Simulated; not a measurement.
# BaTiO3, HSE06: a self-consistent calculation at fixed positions

Program: an electronic-structure code (development build), plane waves with its own PAW datasets. The cell matches entry 9016638 of the Crystallography Open Database, at 1.038 times its volume per atom.

## Input

Lengths are in Å, energies in eV and positions fractional. Keys for the starting density, mixing and convergence are left out.

```yaml
crystal:
  lattice:
    - [-4.037591, 0.0, 0.0]
    - [0.0, -2.873267, 2.880862]
    - [0.0, 2.873267, 2.880862]
  atoms:
    - { symbol: Ba, position: [0.0, 0.0, 0.0], spin: 0.0 }
    - { symbol: Ti, position: [0.5, 0.5169, 0.5169], spin: 1.0 }
    - { symbol: O, position: [0.0, 0.401, 0.401], spin: 0.0 }
    - { symbol: O, position: [0.5, 0.9926, 0.5046], spin: 0.0 }
    - { symbol: O, position: [0.5, 0.5046, 0.9926], spin: 0.0 }
kpoints:
  mp_grid: { grid: [3, 3, 3], shift: [0, 0, 0] }
magnetization:
  spin_polarized: true
scf:
  occupations: { method: fermi_dirac }
hamiltonian:
  pseudopotentials: { kind: paw }
  xc: hse06
basis:
  ecutwfc: 420
```

## Result

The hybrid ran on the mesh above. Its free energy and density were then corrected to a 5×5×5 mesh, by adding the change that a PBE run showed between the two meshes.

- Free energy: -10162.3097 eV per cell, -2032.4619 eV per atom (its zero depends on the PAW datasets)
- Valence electrons: 40
- k-points at the start of the run: 8
- Spin: collinear, with every site's spin moment under 0.01 μB

Electrons near each atom are the smooth valence density's integral over a sphere (radii in Å: Ba 1.40, Ti 1.40, O 0.95). The spheres may overlap, only waves up to 11 Å⁻¹ are summed, and the values aren't ionic charges.

| Atom | Electrons |
|---|---|
| Ba 1 | 7.48 |
| Ti 2 | 11.29 |
| O 3 | 5.71 |
| O 4 | 5.71 |
| O 5 | 5.71 |

Long-wave Fourier components of the smooth valence density, as its integral over the cell times exp(-iG·r), in electrons:

| h k l | d, Å | Re | Im |
|---|---|---|---|
| 0 0 1 | 4.069 | -7.44 | -1.73 |
| 0 1 0 | 4.069 | -7.44 | -1.73 |
| 1 0 0 | 4.038 | -8.45 | 0.00 |
| 0 1 1 | 2.881 | 2.45 | 2.60 |
| 0 1 -1 | 2.873 | 5.60 | 0.00 |
| 1 0 1 | 2.866 | 6.33 | -3.66 |
| 1 0 -1 | 2.866 | 6.33 | 3.66 |
| 1 1 0 | 2.866 | 6.33 | -3.66 |
| 1 -1 0 | 2.866 | 6.33 | 3.66 |
| 1 1 1 | 2.345 | 4.93 | 4.92 |
| 1 -1 -1 | 2.345 | 4.93 | -4.92 |
| 1 1 -1 | 2.341 | 7.25 | 0.00 |
| 1 -1 1 | 2.341 | 7.25 | 0.00 |
| 0 0 2 | 2.034 | 12.9 | 2.09 |

This state isn't known to be the ground state. A hybrid can settle in a wrong state on a partly filled d or f shell, so these values are doubtful.
